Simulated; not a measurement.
# Ca2Cu2O4, r2SCAN +U: a self-consistent calculation at fixed positions

Program: an electronic-structure code (development build), plane waves with its own PAW datasets. The cell matches entry 1525980 of the Crystallography Open Database, at 1.048 times its volume per atom.

## Input

Lengths are in Å, energies in eV and positions fractional. Keys for the starting density, mixing and convergence are left out.

```yaml
crystal:
  lattice:
    - [3.9585645, 3.9585645, 0.0]
    - [0.0, 3.9585645, 3.26172713]
    - [3.9585645, 0.0, 3.26172713]
  atoms:
    - { symbol: Ca, position: [0.25, 0.25, 0.25] }
    - { symbol: Ca, position: [0.75, 0.75, 0.75] }
    - { symbol: Cu, position: [0.0, 0.0, 0.0], spin: 1.0 }
    - { symbol: Cu, position: [0.5, 0.5, 0.5], spin: -1.0 }
    - { symbol: O, position: [0.25, 0.25, 0.75] }
    - { symbol: O, position: [0.75, 0.75, 0.25] }
    - { symbol: O, position: [0.25, 0.75, 0.25] }
    - { symbol: O, position: [0.75, 0.25, 0.75] }
kpoints:
  mp_grid: { grid: [4, 4, 4], shift: [0.0, 0.5, 0.5] }
magnetization:
  spin_polarized: true
scf:
  occupations: { method: fermi_dirac }
hamiltonian:
  pseudopotentials: { kind: paw }
  xc: r2scan
  hubbard:
    projectors: all-electron-ortho-atomic
    sites: [{ species: Cu, l: d, u_eff: 4.64 }]
basis:
  ecutwfc: 500
```

## Result

- Free energy: -19183.7704 eV per cell, -2397.9713 eV per atom (its zero depends on the PAW datasets)
- Energy extrapolated to zero smearing: -19183.7698 eV per cell
- Valence electrons: 82
- k-points at the start of the run: 11
- Spin: collinear
- Total spin moment of the cell: about 0.0 μB

Electrons near each atom are the smooth valence density's integral over a sphere (radii in Å: Ca 1.40, Cu 1.40, O 0.95). The spheres may overlap, only waves up to 11 Å⁻¹ are summed, and the values aren't ionic charges. The spin moments are the program's own, from other spheres that don't overlap.

| Atom | Electrons | Spin moment, μB |
|---|---|---|
| Ca 1 | 8.44 | 0.00 |
| Ca 2 | 8.44 | 0.00 |
| Cu 3 | 18.87 | 0.59 |
| Cu 4 | 18.87 | -0.59 |
| O 5 | 5.68 | 0.00 |
| O 6 | 5.68 | 0.00 |
| O 7 | 5.68 | 0.00 |
| O 8 | 5.68 | 0.00 |

Long-wave Fourier components of the smooth valence density, as its integral over the cell times exp(-iG·r), in electrons:

| h k l | d, Å | Re | Im |
|---|---|---|---|
| 1 1 0 | 3.959 | 18.1 | 0.00 |
| 1 0 1 | 3.959 | 18.1 | 0.00 |
| 0 1 1 | 3.262 | 37.1 | 0.00 |
| 0 1 -1 | 2.799 | 21.2 | 0.00 |
| 2 1 1 | 2.799 | 21.2 | 0.00 |
| 1 0 -1 | 2.517 | 36.0 | 0.00 |
| 1 1 2 | 2.517 | 36.0 | 0.00 |
| 1 2 1 | 2.517 | 36.0 | 0.00 |
| 1 -1 0 | 2.517 | 36.0 | 0.00 |
| 0 0 2 | 2.124 | 2.98 | 0.00 |
| 0 2 0 | 2.124 | 2.98 | 0.00 |
| 2 0 0 | 2.124 | 2.98 | 0.00 |
| 2 2 2 | 2.124 | 2.98 | 0.00 |
| 2 2 0 | 1.979 | 41.7 | 0.00 |

This state isn't known to be the ground state.
